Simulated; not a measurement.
# Cs2PbCl6, PBE: a self-consistent calculation at fixed positions

Program: an electronic-structure code (development build), plane waves with its own PAW datasets. The cell matches entry 1010403 of the Crystallography Open Database, at 1.030 times its volume per atom.

## Input

Lengths are in Å, energies in eV and positions fractional. Keys for the starting density, mixing and convergence are left out.

```yaml
crystal:
  lattice:
    - [0.0, 5.259273, 5.259273]
    - [5.259273, 0.0, 5.259273]
    - [5.259273, 5.259273, 0.0]
  atoms:
    - { symbol: Cs, position: [0.25, 0.25, 0.25] }
    - { symbol: Cs, position: [0.75, 0.75, 0.75] }
    - { symbol: Pb, position: [0.0, 0.0, 0.0] }
    - { symbol: Cl, position: [0.76, 0.24, 0.24] }
    - { symbol: Cl, position: [0.24, 0.76, 0.24] }
    - { symbol: Cl, position: [0.24, 0.76, 0.76] }
    - { symbol: Cl, position: [0.76, 0.24, 0.76] }
    - { symbol: Cl, position: [0.24, 0.24, 0.76] }
    - { symbol: Cl, position: [0.76, 0.76, 0.24] }
kpoints:
  mp_grid: { grid: [3, 3, 3], shift: [0.0, 0.0, 0.0] }
magnetization:
  spin_polarized: false
scf:
  occupations: { method: fermi_dirac }
  lower_state_search: "off"
hamiltonian:
  pseudopotentials: { kind: paw }
  xc: pbe
basis:
  ecutwfc: 420
```

## Result

- Free energy: -29736.9944 eV per cell, -3304.1105 eV per atom (its zero depends on the PAW datasets)
- Energy extrapolated to zero smearing: -29736.9943 eV per cell
- Valence electrons: 74
- k-points at the start of the run: 4
- Spin: not polarised

Electrons near each atom are the smooth valence density's integral over a sphere (radii in Å: Cs 1.40, Pb 1.40, Cl 1.28). The spheres may overlap, only waves up to 11 Å⁻¹ are summed, and the values aren't ionic charges.

| Atom | Electrons |
|---|---|
| Cs 1 | 6.68 |
| Cs 2 | 6.68 |
| Pb 3 | 12.01 |
| Cl 4 | 6.19 |
| Cl 5 | 6.19 |
| Cl 6 | 6.19 |
| Cl 7 | 6.19 |
| Cl 8 | 6.19 |
| Cl 9 | 6.19 |

Long-wave Fourier components of the smooth valence density, as its integral over the cell times exp(-iG·r), in electrons:

| h k l | d, Å | Re | Im |
|---|---|---|---|
| 0 0 1 | 6.073 | 13.8 | 0.00 |
| 0 1 0 | 6.073 | 13.8 | 0.00 |
| 1 0 0 | 6.073 | 13.8 | 0.00 |
| 1 1 1 | 6.073 | 13.8 | 0.00 |
| 0 1 1 | 5.259 | 10.2 | 0.00 |
| 1 0 1 | 5.259 | 10.2 | 0.00 |
| 1 1 0 | 5.259 | 10.2 | 0.00 |
| 0 1 -1 | 3.719 | 8.46 | 0.00 |
| 1 0 -1 | 3.719 | 8.46 | 0.00 |
| 1 1 2 | 3.719 | 8.46 | 0.00 |
| 1 -1 0 | 3.719 | 8.46 | 0.00 |
| 1 2 1 | 3.719 | 8.46 | 0.00 |
| 2 1 1 | 3.719 | 8.46 | 0.00 |
| 0 1 2 | 3.171 | 7.31 | 0.00 |

This state isn't known to be the ground state.
